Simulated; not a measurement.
# I2O6Li2, PBE: a self-consistent calculation at fixed positions

Program: an electronic-structure code (development build), plane waves with its own PAW datasets. The cell is strained, with displaced atoms. It was generated, and needn't be a real material.

## Input

Lengths are in Å, energies in eV and positions fractional. Keys for the starting density, mixing and convergence are left out.

```yaml
crystal:
  lattice:
    - [2.804877, 4.7644, -0.072586]
    - [-2.705707, 4.707144, -0.012254]
    - [-0.056955, -0.04624, 4.959146]
  atoms:
    - { symbol: I, position: [0.342057, 0.332528, 0.237803] }
    - { symbol: I, position: [0.643908, 0.704687, 0.759198] }
    - { symbol: O, position: [0.321584, 0.637481, 0.993797] }
    - { symbol: O, position: [0.351985, 0.992696, 0.484522] }
    - { symbol: O, position: [0.993654, 0.320025, 0.992515] }
    - { symbol: O, position: [0.665891, 0.303563, 0.51657] }
    - { symbol: O, position: [0.669607, 0.006914, 0.972792] }
    - { symbol: O, position: [0.994384, 0.668192, 0.519834] }
    - { symbol: Li, position: [0.006668, 0.990763, 0.249084] }
    - { symbol: Li, position: [0.000299, 0.988802, 0.751971] }
kpoints:
  mp_grid: { grid: [4, 4, 4], shift: [0.0, 0.0, 0.0] }
magnetization:
  spin_polarized: false
scf:
  occupations: { method: fermi_dirac }
  lower_state_search: "off"
hamiltonian:
  pseudopotentials: { kind: paw }
  xc: pbe
basis:
  ecutwfc: 420
```

## Result

- Free energy: -18830.7865 eV per cell, -1883.0787 eV per atom (its zero depends on the PAW datasets)
- Energy extrapolated to zero smearing: -18830.7792 eV per cell
- Valence electrons: 76
- k-points at the start of the run: 36
- Spin: not polarised

Electrons near each atom are the smooth valence density's integral over a sphere (radii in Å: I 1.40, O 0.95, Li 1.40). The spheres may overlap, only waves up to 11 Å⁻¹ are summed, and the values aren't ionic charges.

| Atom | Electrons |
|---|---|
| I 1 | 14.88 |
| I 2 | 14.89 |
| O 3 | 5.61 |
| O 4 | 5.60 |
| O 5 | 5.52 |
| O 6 | 5.52 |
| O 7 | 5.62 |
| O 8 | 5.51 |
| Li 9 | 2.92 |
| Li 10 | 3.15 |

Long-wave Fourier components of the smooth valence density, as the integral over the cell of the density times exp(-iG·r), in electrons:

| h k l | d, Å | Re | Im |
|---|---|---|---|
| 0 0 1 | 4.958 | 1.76 | 2.14 |
| 1 0 0 | 4.805 | -10.7 | -0.14 |
| 1 1 0 | 4.734 | -8.75 | 3.55 |
| 0 1 0 | 4.720 | -5.10 | 0.25 |
| 1 0 -1 | 3.500 | 19.3 | -0.29 |
| 1 1 -1 | 3.455 | -16.3 | 1.38 |
| 0 1 1 | 3.436 | -21.5 | 1.10 |
| 1 0 1 | 3.402 | -18.6 | -1.10 |
| 0 1 -1 | 3.401 | 17.6 | -2.83 |
| 1 1 1 | 3.394 | 17.0 | -0.97 |
| 2 1 0 | 2.763 | 10.7 | -1.29 |
| 1 -1 0 | 2.754 | 8.06 | 3.57 |
| 1 2 0 | 2.715 | 8.41 | -4.93 |
| 0 0 2 | 2.479 | 2.52 | 0.67 |

This state isn't known to be the ground state.
